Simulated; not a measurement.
# Si8Sr4Pd8, r2SCAN: a self-consistent calculation at fixed positions

Program: an electronic-structure code (development build), plane waves with its own PAW datasets. The cell is strained, with displaced atoms. It was generated, and needn't be a real material.

## Input

Lengths are in Å, energies in eV and positions fractional. Keys for the starting density, mixing and convergence are left out.

```yaml
crystal:
  lattice:
    - [-2.084397, 2.081677, 4.780896]
    - [6.259766, 2.093016, 4.778817]
    - [2.095735, 6.260946, -4.782893]
  atoms:
    - { symbol: Si, position: [0.874204, 0.192065, 0.322781] }
    - { symbol: Si, position: [0.383862, 0.690239, 0.313682] }
    - { symbol: Si, position: [0.364931, 0.193821, 0.810582] }
    - { symbol: Si, position: [0.875853, 0.682448, 0.809893] }
    - { symbol: Si, position: [0.137266, 0.312303, 0.191751] }
    - { symbol: Si, position: [0.613405, 0.810996, 0.178725] }
    - { symbol: Si, position: [0.635137, 0.318001, 0.689939] }
    - { symbol: Si, position: [0.115263, 0.818633, 0.692422] }
    - { symbol: Sr, position: [0.994424, 0.010436, 0.99194] }
    - { symbol: Sr, position: [0.497694, 0.495557, 0.011219] }
    - { symbol: Sr, position: [0.498267, 0.000834, 0.489881] }
    - { symbol: Sr, position: [0.001864, 0.499386, 0.494684] }
    - { symbol: Pd, position: [0.994694, 0.133217, 0.625375] }
    - { symbol: Pd, position: [0.498444, 0.632323, 0.626952] }
    - { symbol: Pd, position: [0.504186, 0.131013, 0.127816] }
    - { symbol: Pd, position: [0.012692, 0.611796, 0.133789] }
    - { symbol: Pd, position: [0.014381, 0.385122, 0.87182] }
    - { symbol: Pd, position: [0.492678, 0.863845, 0.871965] }
    - { symbol: Pd, position: [0.498668, 0.386849, 0.382661] }
    - { symbol: Pd, position: [0.988292, 0.875584, 0.377415] }
kpoints:
  mp_grid: { grid: [4, 3, 3], shift: [0.0, 0.5, 0.5] }
magnetization:
  spin_polarized: false
scf:
  occupations: { method: gaussian, width: 0.0305 }
  lower_state_search: "off"
hamiltonian:
  pseudopotentials: { kind: paw }
  xc: r2scan
basis:
  ecutwfc: 500
```

## Result

- Free energy: -75232.1246 eV per cell, -3761.6062 eV per atom (its zero depends on the PAW datasets)
- Energy extrapolated to zero smearing: -75232.1215 eV per cell
- Valence electrons: 216
- k-points at the start of the run: 19
- Spin: not polarised

Electrons near each atom are the smooth valence density's integral over a sphere (radii in Å: Si 1.40, Sr 1.40, Pd 1.40). The spheres may overlap, only waves up to 11 Å⁻¹ are summed, and the values aren't ionic charges.

| Atom | Electrons |
|---|---|
| Si 1 | 3.82 |
| Si 2 | 3.83 |
| Si 3 | 3.78 |
| Si 4 | 3.90 |
| Si 5 | 3.87 |
| Si 6 | 3.78 |
| Si 7 | 3.83 |
| Si 8 | 3.84 |
| Sr 9 | 8.18 |
| Sr 10 | 8.21 |
| Sr 11 | 8.19 |
| Sr 12 | 8.21 |
| Pd 13 | 17.76 |
| Pd 14 | 17.69 |
| Pd 15 | 17.68 |
| Pd 16 | 17.68 |
| Pd 17 | 17.77 |
| Pd 18 | 17.68 |
| Pd 19 | 17.76 |
| Pd 20 | 17.61 |

Long-wave Fourier components of the smooth valence density, as its integral over the cell times exp(-iG·r), in electrons:

| h k l | d, Å | Re | Im |
|---|---|---|---|
| 0 0 1 | 7.648 | -2.00 | -0.24 |
| 0 1 0 | 7.646 | -4.15 | -0.05 |
| 0 1 1 | 5.908 | -1.84 | 0.21 |
| 1 0 -1 | 5.067 | -1.53 | -3.88 |
| 1 1 0 | 5.064 | -0.31 | 0.21 |
| 1 0 0 | 5.016 | -0.18 | -1.62 |
| 0 1 -1 | 5.016 | 0.13 | -1.61 |
| 1 1 -1 | 4.781 | -91.6 | 0.08 |
| 1 -1 -1 | 3.825 | 12.7 | -0.21 |
| 0 0 2 | 3.824 | 11.6 | 1.10 |
| 0 2 0 | 3.823 | 13.9 | -0.20 |
| 1 1 1 | 3.823 | 15.4 | 1.02 |
| 1 0 -2 | 3.718 | -2.28 | -0.97 |
| 1 2 0 | 3.715 | 5.64 | -0.97 |

This state isn't known to be the ground state.
